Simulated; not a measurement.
# Mg4C3, r2SCAN: a self-consistent calculation at fixed positions

Program: an electronic-structure code (development build), plane waves with its own PAW datasets. The cell is a known structure type with other elements put in, then strained and with its atoms displaced. It was generated, and needn't be a real material.

## Input

Lengths are in Å, energies in eV and positions fractional. Keys for the starting density, mixing and convergence are left out.

```yaml
crystal:
  lattice:
    - [-0.065554, -1.719598, 2.914201]
    - [0.665777, -1.65923, -2.971167]
    - [8.737002, 0.175238, -0.091103]
  atoms:
    - { symbol: Mg, position: [0.278639, 0.469177, 0.118541] }
    - { symbol: C, position: [0.223454, 0.439966, 0.327189] }
    - { symbol: Mg, position: [0.835621, 0.79518, 0.390035] }
    - { symbol: Mg, position: [0.75344, 0.437878, 0.884465] }
    - { symbol: C, position: [0.759922, 0.546764, 0.636624] }
    - { symbol: C, position: [0.065845, 0.013318, 0.974909] }
    - { symbol: Mg, position: [0.101661, 0.31007, 0.63191] }
kpoints:
  mp_grid: { grid: [6, 6, 2], shift: [0.5, 0.0, 0.0] }
magnetization:
  spin_polarized: false
scf:
  occupations: { method: fermi_dirac }
  lower_state_search: "off"
hamiltonian:
  pseudopotentials: { kind: paw }
  xc: r2scan
basis:
  ecutwfc: 500
```

## Result

- Free energy: -8450.8079 eV per cell, -1207.2583 eV per atom (its zero depends on the PAW datasets)
- Energy extrapolated to zero smearing: -8450.7076 eV per cell
- Valence electrons: 52
- k-points at the start of the run: 36
- Spin: not polarised

Electrons near each atom are the smooth valence density's integral over a sphere (radii in Å: Mg 1.40, C 1.06). The spheres may overlap, only waves up to 11 Å⁻¹ are summed, and the values aren't ionic charges.

| Atom | Electrons |
|---|---|
| Mg 1 | 9.78 |
| C 2 | 3.78 |
| Mg 3 | 9.90 |
| Mg 4 | 9.72 |
| C 5 | 3.86 |
| C 6 | 3.68 |
| Mg 7 | 10.08 |

Long-wave Fourier components of the smooth valence density, as its integral over the cell times exp(-iG·r), in electrons:

| h k l | d, Å | Re | Im |
|---|---|---|---|
| 0 0 1 | 8.559 | -0.18 | 0.93 |
| 0 0 2 | 4.279 | 3.24 | 0.34 |
| 0 1 1 | 2.974 | 3.96 | -6.36 |
| 0 1 0 | 2.946 | -16.3 | -4.22 |
| 1 -1 0 | 2.939 | 11.7 | 4.37 |
| 1 0 0 | 2.928 | 10.9 | 1.06 |
| 1 -1 -1 | 2.899 | -11.6 | 2.78 |
| 0 0 3 | 2.853 | 7.07 | 1.06 |
| 1 0 1 | 2.828 | -11.5 | -0.15 |
| 1 0 -1 | 2.715 | 0.36 | -5.76 |
| 0 1 2 | 2.689 | -7.37 | 7.42 |
| 1 -1 1 | 2.674 | 1.14 | -9.54 |
| 0 1 -1 | 2.630 | -13.4 | -1.60 |
| 1 -1 -2 | 2.586 | -14.4 | -2.66 |

This state isn't known to be the ground state.
